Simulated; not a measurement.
# O6CoReLa2, PBE with spin-orbit coupling: a self-consistent calculation at fixed positions

Program: an electronic-structure code (development build), plane waves with its own PAW datasets. The cell is a known structure type with other elements put in, at an estimated volume. It was generated, and needn't be a real material.

## Input

Lengths are in Å, energies in eV and positions fractional. Keys for the starting density, mixing and convergence are left out.

```yaml
crystal:
  lattice:
    - [0.0, 5.516082, 0.0]
    - [5.516082, 0.0, 0.0]
    - [2.758041, 2.758041, -3.942197]
  atoms:
    - { symbol: O, position: [0.2282, 0.2897, 0.0] }
    - { symbol: O, position: [0.2897, 0.7718, 0.0] }
    - { symbol: O, position: [0.7718, 0.7103, 0.0] }
    - { symbol: O, position: [0.7103, 0.2282, 0.0] }
    - { symbol: Co, position: [0.0, 0.0, 0.0] }
    - { symbol: Re, position: [0.5, 0.5, 0.0] }
    - { symbol: La, position: [0.75, 0.25, 0.5] }
    - { symbol: La, position: [0.25, 0.75, 0.5] }
    - { symbol: O, position: [0.2575, 0.2575, 0.485] }
    - { symbol: O, position: [0.7425, 0.7425, 0.515] }
kpoints:
  mp_grid: { grid: [4, 4, 5], shift: [0.0, 0.0, 0.5] }
magnetization:
  noncollinear: true
  spin_orbit: true
scf:
  occupations: { method: gaussian, width: 0.131 }
hamiltonian:
  pseudopotentials: { kind: paw_fr }
  xc: pbe
basis:
  ecutwfc: 420
```

## Result

- Free energy: -31942.4408 eV per cell, -3194.2441 eV per atom (its zero depends on the PAW datasets)
- Energy extrapolated to zero smearing: -31942.4000 eV per cell
- Valence electrons: 90
- k-points at the start of the run: 42
- Spin: spinor wavefunctions, with every site's spin moment under 0.01 μB

Electrons near each atom are the smooth valence density's integral over a sphere (radii in Å: O 0.95, Co 1.39, Re 1.40, La 1.40). The spheres may overlap, only waves up to 11 Å⁻¹ are summed, and the values aren't ionic charges.

| Atom | Electrons |
|---|---|
| O 1 | 5.78 |
| O 2 | 5.78 |
| O 3 | 5.78 |
| O 4 | 5.78 |
| Co 5 | 17.08 |
| Re 6 | 15.16 |
| La 7 | 8.16 |
| La 8 | 8.16 |
| O 9 | 5.76 |
| O 10 | 5.76 |

Long-wave Fourier components of the smooth valence density, as its integral over the cell times exp(-iG·r), in electrons:

| h k l | d, Å | Re | Im |
|---|---|---|---|
| 0 1 0 | 4.520 | 1.87 | 0.00 |
| 0 1 1 | 4.520 | 1.87 | 0.00 |
| 1 0 0 | 4.520 | 1.87 | 0.00 |
| 1 0 1 | 4.520 | 1.87 | 0.00 |
| 0 0 1 | 3.942 | 22.9 | 0.00 |
| 1 1 1 | 3.901 | 22.1 | 0.00 |
| 1 -1 0 | 3.901 | 22.1 | 0.00 |
| 1 1 0 | 2.773 | 17.4 | 0.00 |
| 1 1 2 | 2.773 | 17.4 | 0.00 |
| 1 -1 1 | 2.773 | 17.4 | 0.00 |
| 1 -1 -1 | 2.773 | 17.4 | 0.00 |
| 0 2 1 | 2.758 | 19.2 | 0.00 |
| 2 0 1 | 2.758 | 19.2 | 0.00 |
| 0 1 2 | 2.373 | 5.09 | 0.00 |

A later search on this cell and these settings reached a state 90 meV per atom lower, so the state above isn't the ground state.
